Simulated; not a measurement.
# Ca2Cu2F8, a composed functional: a self-consistent calculation at fixed positions

Program: an electronic-structure code (development build), plane waves with its own PAW datasets. The cell is strained, with displaced atoms. It was generated, and needn't be a real material.

## Input

Lengths are in Å, energies in eV and positions fractional. Keys for the starting density, mixing and convergence are left out.

```yaml
crystal:
  lattice:
    - [0.004237, 5.386882, -0.02828]
    - [5.455146, 0.004237, 0.014813]
    - [2.715476, 2.722697, -5.201317]
  atoms:
    - { symbol: Ca, position: [0.241456, 0.257245, 0.528824] }
    - { symbol: Ca, position: [0.751757, 0.743003, 0.506605] }
    - { symbol: Cu, position: [0.512868, 0.995088, 0.989359] }
    - { symbol: Cu, position: [0.999602, 0.503242, 0.020698] }
    - { symbol: F, position: [0.824437, 0.309983, 0.742562] }
    - { symbol: F, position: [0.316462, 0.484128, 0.705607] }
    - { symbol: F, position: [0.428319, 0.915289, 0.744323] }
    - { symbol: F, position: [0.939289, 0.832016, 0.758035] }
    - { symbol: F, position: [0.668589, 0.521212, 0.269813] }
    - { symbol: F, position: [0.179097, 0.697312, 0.274379] }
    - { symbol: F, position: [0.060488, 0.180143, 0.262777] }
    - { symbol: F, position: [0.522306, 0.028305, 0.285171] }
kpoints:
  mp_grid: { grid: [4, 4, 4], shift: [0.5, 0.5, 0.0] }
magnetization:
  spin_polarized: false
scf:
  occupations: { method: fermi_dirac }
  lower_state_search: "off"
hamiltonian:
  pseudopotentials: { kind: paw }
  xc: { exchange: r2scan, correlation: pbesol }
basis:
  ecutwfc: 500
```

## Result

- Free energy: -23423.9828 eV per cell, -1951.9986 eV per atom (its zero depends on the PAW datasets)
- Energy extrapolated to zero smearing: -23423.8566 eV per cell
- Valence electrons: 114
- k-points at the start of the run: 32
- Spin: not polarised

Electrons near each atom are the smooth valence density's integral over a sphere (radii in Å: Ca 1.40, Cu 1.40, F 0.96). The spheres may overlap, only waves up to 11 Å⁻¹ are summed, and the values aren't ionic charges.

| Atom | Electrons |
|---|---|
| Ca 1 | 8.66 |
| Ca 2 | 8.54 |
| Cu 3 | 18.44 |
| Cu 4 | 18.56 |
| F 5 | 6.77 |
| F 6 | 6.78 |
| F 7 | 6.75 |
| F 8 | 6.75 |
| F 9 | 6.77 |
| F 10 | 6.76 |
| F 11 | 6.74 |
| F 12 | 6.73 |

Long-wave Fourier components of the smooth valence density, as its integral over the cell times exp(-iG·r), in electrons:

| h k l | d, Å | Re | Im |
|---|---|---|---|
| 0 0 1 | 5.194 | 12.4 | 0.66 |
| 0 1 0 | 4.841 | -0.09 | 3.08 |
| 0 1 1 | 4.819 | 0.80 | 3.89 |
| 1 0 1 | 4.803 | 1.06 | 1.11 |
| 1 0 0 | 4.762 | 0.21 | -0.89 |
| 1 1 1 | 3.836 | -25.9 | 2.15 |
| 1 -1 0 | 3.830 | -26.5 | 2.61 |
| 1 -1 1 | 3.099 | -43.0 | 1.53 |
| 1 1 2 | 3.091 | -42.1 | 7.57 |
| 1 1 0 | 3.080 | -36.4 | -2.32 |
| 1 -1 -1 | 3.066 | -35.1 | -1.80 |
| 0 1 -1 | 2.931 | 2.92 | -1.58 |
| 1 0 2 | 2.927 | -4.37 | -2.70 |
| 0 1 2 | 2.916 | -4.17 | 8.71 |

This state isn't known to be the ground state.
